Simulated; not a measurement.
# Li4Si2Zr, a composed functional: a self-consistent calculation at fixed positions

Program: an electronic-structure code (development build), plane waves with its own PAW datasets. The cell is a known structure type with other elements put in, then strained and with its atoms displaced. It was generated, and needn't be a real material.

## Input

Lengths are in Å, energies in eV and positions fractional. Keys for the starting density, mixing and convergence are left out.

```yaml
crystal:
  lattice:
    - [4.473131, -0.004456, 0.186935]
    - [-2.240425, 3.927275, 0.021341]
    - [-1.997878, 1.48076, 5.9112]
  atoms:
    - { symbol: Li, position: [0.799117, 0.211567, 0.369346] }
    - { symbol: Li, position: [0.191941, 0.767221, 0.654957] }
    - { symbol: Li, position: [0.947764, 0.102907, 0.782851] }
    - { symbol: Li, position: [0.09488, 0.941945, 0.215218] }
    - { symbol: Si, position: [0.656816, 0.362843, 0.926515] }
    - { symbol: Si, position: [0.369359, 0.637305, 0.089027] }
    - { symbol: Zr, position: [0.502985, 0.504534, 0.500125] }
kpoints:
  mp_grid: { grid: [3, 3, 2], shift: [0, 0, 0] }
magnetization:
  spin_polarized: false
scf:
  occupations: { method: fermi_dirac }
hamiltonian:
  pseudopotentials: { kind: paw }
  xc:
    exchange: pbe
    correlation: pbe
    exx: { coeff: 0.296, omega: 0.269 }
basis:
  ecutwfc: 420
```

## Result

The hybrid ran on the mesh above. Its free energy and density were then corrected to a 5×5×3 mesh, by adding the change that a PBE run showed between the two meshes.

- Free energy: -6276.2912 eV per cell, -896.6130 eV per atom (its zero depends on the PAW datasets)
- Valence electrons: 32
- k-points at the start of the run: 10
- Spin: not polarised

Electrons near each atom are the smooth valence density's integral over a sphere (radii in Å: Li 1.40, Si 1.40, Zr 1.40). The spheres may overlap, only waves up to 11 Å⁻¹ are summed, and the values aren't ionic charges.

| Atom | Electrons |
|---|---|
| Li 1 | 3.04 |
| Li 2 | 3.05 |
| Li 3 | 2.93 |
| Li 4 | 2.91 |
| Si 5 | 3.22 |
| Si 6 | 3.29 |
| Zr 7 | 10.16 |

Long-wave Fourier components of the smooth valence density, as its integral over the cell times exp(-iG·r), in electrons:

| h k l | d, Å | Re | Im |
|---|---|---|---|
| 0 0 1 | 5.944 | -6.91 | 0.01 |
| 1 0 0 | 3.861 | -4.60 | -0.17 |
| 0 1 0 | 3.783 | -5.35 | -0.26 |
| 1 -1 -1 | 3.765 | -5.08 | 0.06 |
| 0 1 1 | 3.668 | 5.62 | -0.50 |
| 1 -1 0 | 3.620 | 5.22 | 0.27 |
| 1 0 -1 | 3.426 | 4.97 | -0.87 |
| 1 0 1 | 3.078 | 4.86 | 0.20 |
| 0 0 2 | 2.972 | 2.30 | -0.02 |
| 1 -1 -2 | 2.870 | 5.49 | 0.31 |
| 0 1 -1 | 2.863 | 5.06 | 0.25 |
| 0 1 2 | 2.717 | -3.50 | 0.09 |
| 1 -1 1 | 2.686 | -3.76 | -0.52 |
| 1 0 -2 | 2.501 | -3.57 | 0.91 |

This state isn't known to be the ground state.
